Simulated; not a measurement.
# CZr, PBEsol with spin-orbit coupling: a self-consistent calculation at fixed positions

Program: an electronic-structure code (development build), plane waves with its own PAW datasets. The cell matches entry 1539492 of the Crystallography Open Database, at 1.023 times its volume per atom.

## Input

Lengths are in Å, energies in eV and positions fractional. Keys for the starting density, mixing and convergence are left out.

```yaml
crystal:
  lattice:
    - [0.0, 2.38301101, 2.38301101]
    - [2.38301101, 0.0, 2.38301101]
    - [2.38301101, 2.38301101, 0.0]
  atoms:
    - { symbol: C, position: [0.0, 0.0, 0.0] }
    - { symbol: Zr, position: [0.5, 0.5, 0.5] }
kpoints:
  mp_grid: { grid: [6, 6, 6], shift: [0.0, 0.0, 0.0] }
magnetization:
  noncollinear: true
  spin_orbit: true
scf:
  occupations: { method: gaussian, width: 0.0625 }
hamiltonian:
  pseudopotentials: { kind: paw_fr }
  xc: pbesol
basis:
  ecutwfc: 420
```

## Result

- Free energy: -4377.9328 eV per cell, -2188.9664 eV per atom (its zero depends on the PAW datasets)
- Energy extrapolated to zero smearing: -4377.9327 eV per cell
- Valence electrons: 16
- k-points at the start of the run: 16
- Spin: spinor wavefunctions, with every site's spin moment under 0.01 μB

Electrons near each atom are the smooth valence density's integral over a sphere (radii in Å: C 1.06, Zr 1.40). The spheres may overlap, only waves up to 11 Å⁻¹ are summed, and the values aren't ionic charges.

| Atom | Electrons |
|---|---|
| C 1 | 3.75 |
| Zr 2 | 10.18 |

Long-wave Fourier components of the smooth valence density, as its integral over the cell times exp(-iG·r), in electrons:

| h k l | d, Å | Re | Im |
|---|---|---|---|
| 0 0 1 | 2.752 | -3.14 | 0.00 |
| 0 1 0 | 2.752 | -3.14 | 0.00 |
| 1 0 0 | 2.752 | -3.14 | 0.00 |
| 1 1 1 | 2.752 | -3.14 | 0.00 |
| 0 1 1 | 2.383 | 6.04 | 0.00 |
| 1 0 1 | 2.383 | 6.04 | 0.00 |
| 1 1 0 | 2.383 | 6.04 | 0.00 |
| 0 1 -1 | 1.685 | 2.75 | 0.00 |
| 1 0 -1 | 1.685 | 2.75 | 0.00 |
| 1 1 2 | 1.685 | 2.75 | 0.00 |
| 1 2 1 | 1.685 | 2.75 | 0.00 |
| 1 -1 0 | 1.685 | 2.75 | 0.00 |
| 2 1 1 | 1.685 | 2.75 | 0.00 |
| 0 1 2 | 1.437 | -0.90 | 0.00 |

This state isn't known to be the ground state.
